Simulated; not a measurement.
# SiLiGa, PBE0 with spin-orbit coupling: a self-consistent calculation at fixed positions

Program: an electronic-structure code (development build), plane waves with its own PAW datasets. The cell matches entry 1522611 of the Crystallography Open Database, at 0.991 times its volume per atom.

## Input

Lengths are in Å, energies in eV and positions fractional. Keys for the starting density, mixing and convergence are left out.

```yaml
crystal:
  lattice:
    - [0.0, 3.035784, 3.035784]
    - [3.035784, 0.0, 3.035784]
    - [3.035784, 3.035784, 0.0]
  atoms:
    - { symbol: Si, position: [0.5, 0.5, 0.5] }
    - { symbol: Li, position: [0.0, 0.0, 0.0] }
    - { symbol: Ga, position: [0.25, 0.25, 0.25] }
kpoints:
  mp_grid: { grid: [3, 3, 3], shift: [0, 0, 0] }
magnetization:
  noncollinear: true
  spin_orbit: true
scf:
  occupations: { method: fermi_dirac, width: 0.0325 }
hamiltonian:
  pseudopotentials: { kind: paw_fr }
  xc: pbe0
basis:
  ecutwfc: 420
```

## Result

The hybrid ran on the mesh above. Its free energy and density were then corrected to a 5×5×5 mesh, by adding the change that a PBE run showed between the two meshes.

- Free energy: -4624.4580 eV per cell, -1541.4860 eV per atom (its zero depends on the PAW datasets)
- Valence electrons: 20
- k-points at the start of the run: 4
- Spin: spinor wavefunctions, with every site's spin moment under 0.01 μB

Electrons near each atom are the smooth valence density's integral over a sphere (radii in Å: Si 1.40, Li 1.40, Ga 1.40). The spheres may overlap, only waves up to 11 Å⁻¹ are summed, and the values aren't ionic charges.

| Atom | Electrons |
|---|---|
| Si 1 | 3.18 |
| Li 2 | 2.74 |
| Ga 3 | 12.07 |

Long-wave Fourier components of the smooth valence density, as its integral over the cell times exp(-iG·r), in electrons:

| h k l | d, Å | Re | Im |
|---|---|---|---|
| 0 0 1 | 3.505 | 0.41 | -9.84 |
| 0 1 0 | 3.505 | 0.41 | -9.84 |
| 1 0 0 | 3.505 | 0.41 | -9.84 |
| 1 1 1 | 3.505 | 0.41 | 9.84 |
| 0 1 1 | 3.036 | -6.23 | 0.00 |
| 1 0 1 | 3.036 | -6.23 | 0.00 |
| 1 1 0 | 3.036 | -6.23 | 0.00 |
| 0 1 -1 | 2.147 | 8.93 | 0.00 |
| 1 0 -1 | 2.147 | 8.93 | 0.00 |
| 1 1 2 | 2.147 | 8.93 | 0.00 |
| 1 2 1 | 2.147 | 8.93 | 0.00 |
| 1 -1 0 | 2.147 | 8.93 | 0.00 |
| 2 1 1 | 2.147 | 8.93 | 0.00 |
| 0 1 2 | 1.831 | 1.57 | 6.38 |

This state isn't known to be the ground state.
